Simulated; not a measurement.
# O6Ni2B2, PBEsol: a self-consistent calculation at fixed positions

Program: an electronic-structure code (development build), plane waves with its own PAW datasets. The cell is a known structure type with other elements put in, at an estimated volume. It was generated, and needn't be a real material.

## Input

Lengths are in Å, energies in eV and positions fractional. Keys for the starting density, mixing and convergence are left out.

```yaml
crystal:
  lattice:
    - [2.27117924, 3.93379742, 0.0]
    - [-2.27117924, 3.93379742, 0.0]
    - [0.0, -2.62252828, 4.84454378]
  atoms:
    - { symbol: O, position: [0.95163, 0.25, 0.75] }
    - { symbol: O, position: [0.54837, 0.95163, 0.75] }
    - { symbol: O, position: [0.25, 0.54837, 0.75] }
    - { symbol: O, position: [0.04837, 0.75, 0.25] }
    - { symbol: O, position: [0.45163, 0.04837, 0.25] }
    - { symbol: O, position: [0.75, 0.45163, 0.25] }
    - { symbol: Ni, position: [0.0, 0.0, 0.0] }
    - { symbol: Ni, position: [0.5, 0.5, 0.5] }
    - { symbol: B, position: [0.25, 0.25, 0.75] }
    - { symbol: B, position: [0.75, 0.75, 0.25] }
kpoints:
  mp_grid: { grid: [5, 5, 4], shift: [0.5, 0.5, 0.5] }
magnetization:
  spin_polarized: false
scf:
  occupations: { method: fermi_dirac }
  lower_state_search: "off"
hamiltonian:
  pseudopotentials: { kind: paw }
  xc: pbesol
basis:
  ecutwfc: 420
```

## Result

- Free energy: -15280.1024 eV per cell, -1528.0102 eV per atom (its zero depends on the PAW datasets)
- Energy extrapolated to zero smearing: -15280.0142 eV per cell
- Valence electrons: 78
- k-points at the start of the run: 30
- Spin: not polarised

Electrons near each atom are the smooth valence density's integral over a sphere (radii in Å: O 0.95, Ni 1.38, B 1.15). The spheres may overlap, only waves up to 11 Å⁻¹ are summed, and the values aren't ionic charges.

| Atom | Electrons |
|---|---|
| O 1 | 5.83 |
| O 2 | 5.83 |
| O 3 | 5.83 |
| O 4 | 5.83 |
| O 5 | 5.83 |
| O 6 | 5.83 |
| Ni 7 | 17.90 |
| Ni 8 | 17.90 |
| B 9 | 5.60 |
| B 10 | 5.60 |

Long-wave Fourier components of the smooth valence density, as its integral over the cell times exp(-iG·r), in electrons:

| h k l | d, Å | Re | Im |
|---|---|---|---|
| 0 1 -1 | 3.459 | 21.7 | 0.00 |
| 1 0 -1 | 3.459 | 21.7 | 0.00 |
| 1 1 0 | 3.459 | 21.7 | 0.00 |
| 0 1 1 | 2.669 | 30.5 | 0.00 |
| 1 0 1 | 2.669 | 30.5 | 0.00 |
| 1 1 -2 | 2.669 | 30.5 | 0.00 |
| 0 0 2 | 2.422 | -0.28 | 0.00 |
| 1 -1 0 | 2.271 | 14.3 | 0.00 |
| 2 1 -1 | 2.271 | 14.3 | 0.00 |
| 1 2 -1 | 2.271 | 14.3 | 0.00 |
| 1 -1 1 | 2.056 | -15.5 | 0.00 |
| 1 -1 -1 | 2.056 | 15.5 | 0.00 |
| 2 1 0 | 2.056 | 15.5 | 0.00 |
| 2 1 -2 | 2.056 | -15.5 | 0.00 |

This state isn't known to be the ground state.
